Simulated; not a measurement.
# Pd3LuB, r2SCANh: a self-consistent calculation at fixed positions

Program: an electronic-structure code (development build), plane waves with its own PAW datasets. The cell is strained, with displaced atoms. It was generated, and needn't be a real material.

## Input

Lengths are in Å, energies in eV and positions fractional. Keys for the starting density, mixing and convergence are left out.

```yaml
crystal:
  lattice:
    - [3.907577, -0.042474, -0.139925]
    - [-0.042474, 3.977681, -0.092681]
    - [-0.139925, -0.092681, 4.167013]
  atoms:
    - { symbol: Pd, position: [0.009361, 0.526713, 0.528647] }
    - { symbol: Pd, position: [0.490651, 0.991363, 0.490676] }
    - { symbol: Pd, position: [0.451627, 0.49597, 0.023552] }
    - { symbol: Lu, position: [0.951914, 0.997809, 0.022209] }
    - { symbol: B, position: [0.473307, 0.509824, 0.509176] }
kpoints:
  mp_grid: { grid: [3, 3, 3], shift: [0, 0, 0] }
magnetization:
  spin_polarized: false
scf:
  occupations: { method: fermi_dirac, width: 0.0192 }
hamiltonian:
  pseudopotentials: { kind: paw }
  xc: r2scanh
basis:
  ecutwfc: 500
```

## Result

The hybrid ran on the mesh above. Its free energy and density were then corrected to a 5×5×4 mesh, by adding the change that an r2SCAN run showed between the two meshes.

- Free energy: -35855.5022 eV per cell, -7171.1004 eV per atom (its zero depends on the PAW datasets)
- Valence electrons: 82
- k-points at the start of the run: 14
- Spin: not polarised

Electrons near each atom are the smooth valence density's integral over a sphere (radii in Å: Pd 1.40, Lu 1.40, B 1.15). The spheres may overlap, only waves up to 11 Å⁻¹ are summed, and the values aren't ionic charges.

| Atom | Electrons |
|---|---|
| Pd 1 | 18.09 |
| Pd 2 | 18.03 |
| Pd 3 | 17.91 |
| Lu 4 | 23.08 |
| B 5 | 3.97 |

Long-wave Fourier components of the smooth valence density, as its integral over the cell times exp(-iG·r), in electrons:

| h k l | d, Å | Re | Im |
|---|---|---|---|
| 0 0 1 | 4.156 | 3.75 | -3.07 |
| 0 1 0 | 3.974 | 4.05 | 3.14 |
| 1 0 0 | 3.900 | 3.65 | -0.26 |
| 1 0 -1 | 2.949 | 6.38 | 1.13 |
| 0 1 -1 | 2.942 | 6.75 | 0.79 |
| 1 -1 0 | 2.817 | 5.62 | 6.81 |
| 0 1 1 | 2.807 | 5.99 | -5.90 |
| 1 1 0 | 2.751 | 5.56 | 9.94 |
| 1 0 1 | 2.749 | 6.75 | 4.94 |
| 1 1 -1 | 2.385 | 39.3 | 10.7 |
| 1 -1 -1 | 2.351 | 38.7 | 11.7 |
| 1 -1 1 | 2.313 | 40.3 | 3.03 |
| 1 1 1 | 2.212 | 37.4 | 1.98 |
| 0 0 2 | 2.078 | 35.7 | -7.77 |

This state isn't known to be the ground state.
